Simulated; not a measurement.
# Si4O2N4, a composed functional: a self-consistent calculation at fixed positions

Program: an electronic-structure code (development build), plane waves with its own PAW datasets. The cell is strained, with displaced atoms. It was generated, and needn't be a real material.

## Input

Lengths are in Å, energies in eV and positions fractional. Keys for the starting density, mixing and convergence are left out.

```yaml
crystal:
  lattice:
    - [4.461367, 2.813594, -0.006438]
    - [4.468348, -2.824872, -0.013344]
    - [0.010816, -0.006101, -4.938282]
  atoms:
    - { symbol: Si, position: [0.324384, 0.026784, 0.729728] }
    - { symbol: Si, position: [0.659313, 0.972932, 0.216475] }
    - { symbol: Si, position: [0.972044, 0.662491, 0.723531] }
    - { symbol: Si, position: [0.029045, 0.327774, 0.212613] }
    - { symbol: O, position: [0.201985, 0.787122, 0.764285] }
    - { symbol: O, position: [0.780655, 0.218966, 0.276593] }
    - { symbol: "N", position: [0.34277, 0.090891, 0.380552] }
    - { symbol: "N", position: [0.653308, 0.919105, 0.873826] }
    - { symbol: "N", position: [0.902268, 0.662641, 0.360111] }
    - { symbol: "N", position: [0.087685, 0.337569, 0.872616] }
kpoints:
  mp_grid: { grid: [4, 4, 4], shift: [0.0, 0.0, 0.0] }
magnetization:
  spin_polarized: false
scf:
  occupations: { method: tetrahedron }
  lower_state_search: "off"
hamiltonian:
  pseudopotentials: { kind: paw }
  xc:
    exchange: { pbe: { weight: 1.0, kappa: 1.037, mu: 0.1135 } }
    correlation: pbe
basis:
  ecutwfc: 420
```

## Result

- Free energy: -5108.2447 eV per cell, -510.8245 eV per atom (its zero depends on the PAW datasets)
- Valence electrons: 48
- k-points at the start of the run: 36
- Spin: not polarised

Electrons near each atom are the smooth valence density's integral over a sphere (radii in Å: Si 1.40, O 0.95, N 1.02). The spheres may overlap, only waves up to 11 Å⁻¹ are summed, and the values aren't ionic charges.

| Atom | Electrons |
|---|---|
| Si 1 | 5.82 |
| Si 2 | 5.81 |
| Si 3 | 5.65 |
| Si 4 | 5.71 |
| O 5 | 5.93 |
| O 6 | 5.87 |
| N 7 | 5.26 |
| N 8 | 5.27 |
| N 9 | 5.22 |
| N 10 | 5.34 |

Long-wave Fourier components of the smooth valence density, as its integral over the cell times exp(-iG·r), in electrons:

| h k l | d, Å | Re | Im |
|---|---|---|---|
| 0 0 1 | 4.938 | 0.01 | -0.06 |
| 0 1 0 | 4.773 | 7.36 | -0.36 |
| 1 0 0 | 4.762 | 7.13 | 0.23 |
| 1 1 0 | 4.465 | -10.0 | 0.10 |
| 0 1 1 | 3.439 | -9.06 | -0.29 |
| 1 0 1 | 3.428 | 9.99 | 1.29 |
| 1 0 -1 | 3.428 | -9.43 | 0.42 |
| 0 1 -1 | 3.424 | 8.79 | -1.15 |
| 1 1 1 | 3.319 | -0.65 | 0.37 |
| 1 1 -1 | 3.305 | -0.35 | -0.15 |
| 1 -1 0 | 2.819 | -8.92 | -0.57 |
| 1 2 0 | 2.635 | -5.36 | 0.33 |
| 2 1 0 | 2.630 | -4.17 | -0.25 |
| 0 0 2 | 2.469 | -9.72 | 13.1 |

This state isn't known to be the ground state.
